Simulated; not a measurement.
# Ca2H2I2, RPBE: a self-consistent calculation at fixed positions

Program: an electronic-structure code (development build), plane waves with its own PAW datasets. The cell is strained, with displaced atoms. It was generated, and needn't be a real material.

## Input

Lengths are in Å, energies in eV and positions fractional. Keys for the starting density, mixing and convergence are left out.

```yaml
crystal:
  lattice:
    - [4.145831, 0.008182, -0.032745]
    - [0.008182, 4.118333, -0.026478]
    - [-0.071916, -0.058153, 9.129115]
  atoms:
    - { symbol: Ca, position: [0.872749, 0.503084, 0.167282] }
    - { symbol: Ca, position: [0.496805, 0.061934, 0.830266] }
    - { symbol: H, position: [0.965926, 0.964092, 0.955161] }
    - { symbol: H, position: [0.550464, 0.46909, 0.994671] }
    - { symbol: I, position: [0.032201, 0.515396, 0.647352] }
    - { symbol: I, position: [0.499269, 0.034153, 0.290024] }
kpoints:
  mp_grid: { grid: [4, 5, 2], shift: [0.5, 0.5, 0.5] }
magnetization:
  spin_polarized: false
scf:
  occupations: { method: fermi_dirac }
  lower_state_search: "off"
hamiltonian:
  pseudopotentials: { kind: paw }
  xc: rpbe
basis:
  ecutwfc: 420
```

## Result

- Free energy: -18723.7238 eV per cell, -3120.6206 eV per atom (its zero depends on the PAW datasets)
- Energy extrapolated to zero smearing: -18723.7238 eV per cell
- Valence electrons: 56
- k-points at the start of the run: 20
- Spin: not polarised

Electrons near each atom are the smooth valence density's integral over a sphere (radii in Å: Ca 1.40, H 0.66, I 1.40). The spheres may overlap, only waves up to 11 Å⁻¹ are summed, and the values aren't ionic charges.

| Atom | Electrons |
|---|---|
| Ca 1 | 8.49 |
| Ca 2 | 8.33 |
| H 3 | 0.63 |
| H 4 | 0.67 |
| I 5 | 15.15 |
| I 6 | 15.24 |

Long-wave Fourier components of the smooth valence density, as its integral over the cell times exp(-iG·r), in electrons:

| h k l | d, Å | Re | Im |
|---|---|---|---|
| 0 0 1 | 9.128 | -2.62 | -2.25 |
| 0 0 2 | 4.564 | -21.1 | -5.97 |
| 1 0 0 | 4.145 | -2.31 | 2.81 |
| 0 1 0 | 4.118 | -0.78 | -3.98 |
| 1 0 -1 | 3.797 | -11.2 | -7.43 |
| 0 1 -1 | 3.772 | 5.09 | 8.58 |
| 1 0 1 | 3.752 | 1.08 | 15.9 |
| 0 1 1 | 3.736 | 2.72 | -10.9 |
| 1 0 -2 | 3.093 | 5.65 | 21.7 |
| 0 1 -2 | 3.077 | -9.94 | -21.8 |
| 1 0 2 | 3.045 | 8.66 | -23.4 |
| 0 0 3 | 3.043 | 6.56 | 11.6 |
| 0 1 2 | 3.038 | -2.17 | 27.1 |
| 1 1 0 | 2.927 | -26.6 | 3.35 |

This state isn't known to be the ground state.
